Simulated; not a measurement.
# H2ReLiEu, PBE: a self-consistent calculation at fixed positions

Program: an electronic-structure code (development build), plane waves with its own PAW datasets. The cell is a crystal's, with a point defect. It was generated, and needn't be a real material.

## Input

Lengths are in Å, energies in eV and positions fractional. Keys for the starting density, mixing and convergence are left out.

```yaml
crystal:
  lattice:
    - [3.939983, -0.047056, -0.108044]
    - [-0.047056, 3.885464, 0.077513]
    - [-0.108044, 0.077513, 3.833043]
  atoms:
    - { symbol: H, position: [0.49474, 0.989546, 0.001053] }
    - { symbol: H, position: [0.987942, 0.509749, 0.993671] }
    - { symbol: Re, position: [0.990152, 0.994206, 0.500026] }
    - { symbol: Li, position: [0.994432, 0.992006, 0.002287] }
    - { symbol: Eu, position: [0.525519, 0.522035, 0.485411] }
kpoints:
  mp_grid: { grid: [5, 5, 5], shift: [0.5, 0.5, 0.5] }
magnetization:
  spin_polarized: false
scf:
  occupations: { method: fermi_dirac }
  lower_state_search: "off"
hamiltonian:
  pseudopotentials: { kind: paw }
  xc: pbe
basis:
  ecutwfc: 420
```

## Result

- Free energy: -19858.9391 eV per cell, -3971.7878 eV per atom (its zero depends on the PAW datasets)
- Energy extrapolated to zero smearing: -19858.6216 eV per cell
- Valence electrons: 37
- k-points at the start of the run: 63
- Spin: not polarised

Electrons near each atom are the smooth valence density's integral over a sphere (radii in Å: H 0.66, Re 1.40, Li 1.40, Eu 1.40). The spheres may overlap, only waves up to 11 Å⁻¹ are summed, and the values aren't ionic charges.

| Atom | Electrons |
|---|---|
| H 1 | 0.56 |
| H 2 | 0.56 |
| Re 3 | 13.96 |
| Li 4 | 5.49 |
| Eu 5 | 15.10 |

Long-wave Fourier components of the smooth valence density, as its integral over the cell times exp(-iG·r), in electrons:

| h k l | d, Å | Re | Im |
|---|---|---|---|
| 1 0 0 | 3.935 | 1.11 | 2.70 |
| 0 1 0 | 3.882 | 1.08 | 2.25 |
| 0 0 1 | 3.826 | -18.2 | -1.09 |
| 1 0 -1 | 2.822 | 2.98 | -2.68 |
| 1 -1 0 | 2.795 | 17.2 | -0.10 |
| 0 1 1 | 2.780 | 3.24 | -0.60 |
| 1 1 0 | 2.733 | 16.3 | -1.75 |
| 0 1 -1 | 2.673 | 2.96 | -2.02 |
| 1 0 1 | 2.671 | 3.17 | -0.97 |
| 1 -1 -1 | 2.333 | -12.6 | 0.64 |
| 1 1 -1 | 2.235 | -11.3 | 2.20 |
| 1 1 1 | 2.213 | -11.5 | 0.90 |
| 1 -1 1 | 2.188 | -11.5 | -0.72 |
| 2 0 0 | 1.967 | 12.0 | -1.03 |

This state isn't known to be the ground state.
